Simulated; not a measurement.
# Cr3O8Si2, PBE: a self-consistent calculation at fixed positions

Program: an electronic-structure code (development build), plane waves with its own PAW datasets. The cell is a known structure type with other elements put in, then strained and with its atoms displaced. It was generated, and needn't be a real material.

## Input

Lengths are in Å, energies in eV and positions fractional. Keys for the starting density, mixing and convergence are left out.

```yaml
crystal:
  lattice:
    - [2.01424, -1.873178, -4.536323]
    - [-0.060292, 2.852769, -4.633918]
    - [4.936599, 1.943306, 4.673537]
  atoms:
    - { symbol: Cr, position: [0.018349, 0.993737, 0.99554] }
    - { symbol: O, position: [0.296737, 0.346306, 0.989666] }
    - { symbol: O, position: [0.62567, 0.675375, 0.998238] }
    - { symbol: O, position: [0.262273, 0.301113, 0.307575] }
    - { symbol: O, position: [0.767182, 0.275459, 0.343288] }
    - { symbol: O, position: [0.287692, 0.780016, 0.333827] }
    - { symbol: O, position: [0.734568, 0.68519, 0.657921] }
    - { symbol: O, position: [0.722683, 0.256022, 0.701711] }
    - { symbol: O, position: [0.307269, 0.706483, 0.691893] }
    - { symbol: Cr, position: [0.211885, 0.183997, 0.618421] }
    - { symbol: Cr, position: [0.812501, 0.785442, 0.371722] }
    - { symbol: Si, position: [0.38442, 0.417957, 0.235097] }
    - { symbol: Si, position: [0.607101, 0.575032, 0.783934] }
kpoints:
  mp_grid: { grid: [4, 4, 3], shift: [0.5, 0.5, 0.0] }
magnetization:
  spin_polarized: false
scf:
  occupations: { method: fermi_dirac }
  lower_state_search: "off"
hamiltonian:
  pseudopotentials: { kind: paw }
  xc: pbe
basis:
  ecutwfc: 420
```

## Result

- Free energy: -15927.8836 eV per cell, -1225.2218 eV per atom (its zero depends on the PAW datasets)
- Energy extrapolated to zero smearing: -15927.3696 eV per cell
- Valence electrons: 98
- k-points at the start of the run: 24
- Spin: not polarised

Electrons near each atom are the smooth valence density's integral over a sphere (radii in Å: Cr 1.40, O 0.95, Si 1.40). The spheres may overlap, only waves up to 11 Å⁻¹ are summed, and the values aren't ionic charges.

| Atom | Electrons |
|---|---|
| Cr 1 | 12.36 |
| O 2 | 5.79 |
| O 3 | 5.98 |
| O 4 | 5.89 |
| O 5 | 5.65 |
| O 6 | 5.72 |
| O 7 | 5.61 |
| O 8 | 5.91 |
| O 9 | 5.99 |
| Cr 10 | 12.51 |
| Cr 11 | 12.45 |
| Si 12 | 8.49 |
| Si 13 | 11.28 |

Long-wave Fourier components of the smooth valence density, as its integral over the cell times exp(-iG·r), in electrons:

| h k l | d, Å | Re | Im |
|---|---|---|---|
| 0 0 1 | 6.239 | -7.84 | 0.78 |
| 1 1 -1 | 4.597 | 1.03 | -2.15 |
| 0 1 0 | 4.408 | 3.75 | 1.06 |
| 1 0 0 | 4.360 | 5.15 | -2.84 |
| 0 1 -1 | 4.182 | -2.25 | 0.63 |
| 1 1 0 | 4.161 | 0.67 | -5.78 |
| 1 0 -1 | 4.011 | -0.80 | 0.55 |
| 1 1 -2 | 3.366 | 9.22 | -4.70 |
| 1 0 1 | 3.254 | 4.64 | -5.34 |
| 0 1 1 | 3.208 | 6.50 | -0.50 |
| 0 0 2 | 3.119 | 0.35 | 2.87 |
| 0 1 -2 | 2.958 | 19.0 | 1.32 |
| 1 1 1 | 2.892 | 21.1 | 3.58 |
| 1 0 -2 | 2.850 | 18.7 | -4.16 |

This state isn't known to be the ground state.
